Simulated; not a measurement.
# CH3F, r2SCAN: a self-consistent calculation at fixed positions

Program: an electronic-structure code (development build), plane waves with its own PAW datasets. The system is an isolated atom, molecule or cluster in a periodic box.

## Input

Lengths are in Å, energies in eV and positions fractional. Keys for the starting density, mixing and convergence are left out.

```yaml
crystal:
  lattice:
    - [13.382771, 0.0, 0.0]
    - [0.0, 13.235807, 0.0]
    - [0.0, 0.0, 13.682861]
  atoms:
    - { symbol: C, position: [0.520362238, 0.485191822, 0.510756643] }
    - { symbol: H, position: [0.441264909, 0.512471609, 0.550843975] }
    - { symbol: H, position: [0.547091133, 0.446465994, 0.568412844] }
    - { symbol: F, position: [0.502793974, 0.446164504, 0.431587156] }
    - { symbol: H, position: [0.558735091, 0.553835496, 0.499859099] }
kpoints:
  mp_grid: { grid: [1, 1, 1], shift: [0.0, 0.0, 0.0] }
magnetization:
  spin_polarized: false
scf:
  occupations: { method: methfessel_paxton, width: 0.078 }
  lower_state_search: "off"
hamiltonian:
  pseudopotentials: { kind: paw }
  xc: r2scan
basis:
  ecutwfc: 500
```

## Result

- Free energy: -1108.0327 eV per cell, -221.6065 eV per atom (its zero depends on the PAW datasets)
- Energy extrapolated to zero smearing: -1108.0327 eV per cell
- Valence electrons: 14
- k-points at the start of the run: 1
- Spin: not polarised

Electrons near each atom are the smooth valence density's integral over a sphere (radii in Å: C 1.06, H 0.66, F 0.96). The spheres may overlap, only waves up to 11 Å⁻¹ are summed, and the values aren't ionic charges.

| Atom | Electrons |
|---|---|
| C 1 | 5.54 |
| H 2 | 0.75 |
| H 3 | 1.01 |
| F 4 | 7.04 |
| H 5 | 0.95 |

Long-wave Fourier components of the smooth valence density, as its integral over the cell times exp(-iG·r), in electrons:

| h k l | d, Å | Re | Im |
|---|---|---|---|
| 0 0 1 | 13.683 | -12.9 | -1.97 |
| 1 0 0 | 13.383 | -13.5 | 0.86 |
| 0 1 0 | 13.236 | -13.2 | -2.60 |
| 1 0 1 | 9.567 | 12.5 | 1.16 |
| 1 0 -1 | 9.567 | 12.5 | -2.82 |
| 0 1 1 | 9.513 | 11.4 | 4.13 |
| 0 1 -1 | 9.513 | 13.1 | 0.52 |
| 1 1 0 | 9.411 | 12.8 | 1.76 |
| 1 -1 0 | 9.411 | 12.7 | -3.37 |
| 1 1 1 | 7.754 | -11.0 | -3.31 |
| 1 1 -1 | 7.754 | -12.7 | 0.28 |
| 1 -1 1 | 7.754 | -12.6 | 1.21 |
| 1 -1 -1 | 7.754 | -10.9 | 4.92 |
| 0 0 2 | 6.841 | 10.1 | 3.39 |

This state isn't known to be the ground state.
